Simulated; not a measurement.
# BC2H6Cl, r2SCAN: a self-consistent calculation at fixed positions

Program: an electronic-structure code (development build), plane waves with its own PAW datasets. The system is an isolated atom, molecule or cluster in a periodic box.

## Input

Lengths are in Å, energies in eV and positions fractional. Keys for the starting density, mixing and convergence are left out.

```yaml
crystal:
  lattice:
    - [14.175446, 0.0, 0.0]
    - [0.0, 14.029214, 0.0]
    - [0.0, 0.0, 15.237478]
  atoms:
    - { symbol: B, position: [0.505798463, 0.485350836, 0.413665145] }
    - { symbol: C, position: [0.536559786, 0.448790455, 0.51664526] }
    - { symbol: C, position: [0.506738255, 0.53774246, 0.579095366] }
    - { symbol: H, position: [0.569160633, 0.493549102, 0.362893212] }
    - { symbol: H, position: [0.432014398, 0.49789759, 0.398617961] }
    - { symbol: H, position: [0.609918619, 0.446859805, 0.520486786] }
    - { symbol: H, position: [0.499897015, 0.39414735, 0.535289162] }
    - { symbol: Cl, position: [0.390081381, 0.533874888, 0.600374679] }
    - { symbol: H, position: [0.551168927, 0.521717235, 0.637106788] }
    - { symbol: H, position: [0.536222777, 0.60585265, 0.547540646] }
kpoints:
  mp_grid: { grid: [1, 1, 1], shift: [0.0, 0.0, 0.0] }
magnetization:
  spin_polarized: false
scf:
  occupations: { method: fermi_dirac, width: 0.0733 }
  lower_state_search: "off"
hamiltonian:
  pseudopotentials: { kind: paw }
  xc: r2scan
basis:
  ecutwfc: 500
```

## Result

- Free energy: -1838.5834 eV per cell, -183.8583 eV per atom (its zero depends on the PAW datasets)
- Energy extrapolated to zero smearing: -1838.5834 eV per cell
- Valence electrons: 24
- k-points at the start of the run: 1
- Spin: not polarised

Electrons near each atom are the smooth valence density's integral over a sphere (radii in Å: B 1.15, C 1.06, H 0.66, Cl 1.28). The spheres may overlap, only waves up to 11 Å⁻¹ are summed, and the values aren't ionic charges.

| Atom | Electrons |
|---|---|
| B 1 | 3.22 |
| C 2 | 4.61 |
| C 3 | 4.45 |
| H 4 | 0.80 |
| H 5 | 0.89 |
| H 6 | 0.95 |
| H 7 | 1.04 |
| Cl 8 | 6.47 |
| H 9 | 0.86 |
| H 10 | 0.82 |

Long-wave Fourier components of the smooth valence density, as its integral over the cell times exp(-iG·r), in electrons:

| h k l | d, Å | Re | Im |
|---|---|---|---|
| 0 0 1 | 15.238 | -20.2 | 4.83 |
| 1 0 0 | 14.175 | -21.2 | -2.12 |
| 0 1 0 | 14.029 | -22.4 | 0.61 |
| 1 0 1 | 10.379 | 20.1 | -2.42 |
| 1 0 -1 | 10.379 | 15.8 | 5.27 |
| 0 1 1 | 10.321 | 17.4 | -4.61 |
| 0 1 -1 | 10.321 | 20.2 | 4.21 |
| 1 1 0 | 9.972 | 21.0 | 1.70 |
| 1 -1 0 | 9.972 | 18.6 | 2.40 |
| 1 1 1 | 8.344 | -18.6 | 2.58 |
| 1 1 -1 | 8.344 | -16.9 | -5.34 |
| 1 -1 1 | 8.344 | -18.9 | 1.60 |
| 1 -1 -1 | 8.344 | -12.5 | -4.44 |
| 0 0 2 | 7.619 | 11.2 | -7.73 |

This state isn't known to be the ground state.
